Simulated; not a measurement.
# Zn2Y, r2SCAN: a self-consistent calculation at fixed positions

Program: an electronic-structure code (development build), plane waves with its own PAW datasets. The cell is a crystal's, with a point defect. It was generated, and needn't be a real material.

## Input

Lengths are in Å, energies in eV and positions fractional. Keys for the starting density, mixing and convergence are left out.

```yaml
crystal:
  lattice:
    - [7.080047, -0.013853, 0.023778]
    - [-0.006926, 3.53048, 0.003026]
    - [0.011889, 0.003026, 3.533143]
  atoms:
    - { symbol: Zn, position: [0.24269, 0.499496, 0.507235] }
    - { symbol: Zn, position: [0.758187, 0.50061, 0.554988] }
    - { symbol: "Y", position: [0.544231, 0.989739, 0.013079] }
kpoints:
  mp_grid: { grid: [3, 5, 5], shift: [0.0, 0.0, 0.0] }
magnetization:
  spin_polarized: false
scf:
  occupations: { method: fermi_dirac }
  lower_state_search: "off"
hamiltonian:
  pseudopotentials: { kind: paw }
  xc: r2scan
basis:
  ecutwfc: 500
```

## Result

- Free energy: -10510.0375 eV per cell, -3503.3458 eV per atom (its zero depends on the PAW datasets)
- Energy extrapolated to zero smearing: -10509.9822 eV per cell
- Valence electrons: 35
- k-points at the start of the run: 38
- Spin: not polarised

Electrons near each atom are the smooth valence density's integral over a sphere (radii in Å: Zn 1.40, Y 1.40). The spheres may overlap, only waves up to 11 Å⁻¹ are summed, and the values aren't ionic charges.

| Atom | Electrons |
|---|---|
| Zn 1 | 10.92 |
| Zn 2 | 11.17 |
| Y 3 | 8.84 |

Long-wave Fourier components of the smooth valence density, as its integral over the cell times exp(-iG·r), in electrons:

| h k l | d, Å | Re | Im |
|---|---|---|---|
| 1 0 0 | 7.080 | -7.84 | 2.59 |
| 2 0 0 | 3.540 | -13.0 | -3.22 |
| 0 0 1 | 3.533 | -11.6 | 3.02 |
| 0 1 0 | 3.530 | -12.1 | 0.41 |
| 1 0 1 | 3.170 | -8.38 | 2.57 |
| 1 -1 0 | 3.164 | -5.80 | 1.82 |
| 1 1 0 | 3.155 | -6.09 | 1.14 |
| 1 0 -1 | 3.153 | -3.47 | 1.41 |
| 2 0 1 | 2.509 | 17.8 | -5.44 |
| 2 -1 0 | 2.505 | 18.4 | -2.49 |
| 0 1 1 | 2.499 | 18.7 | -2.97 |
| 0 1 -1 | 2.495 | 18.6 | 3.48 |
| 2 1 0 | 2.495 | 18.7 | -2.05 |
| 2 0 -1 | 2.492 | 18.4 | 0.96 |

This state isn't known to be the ground state.
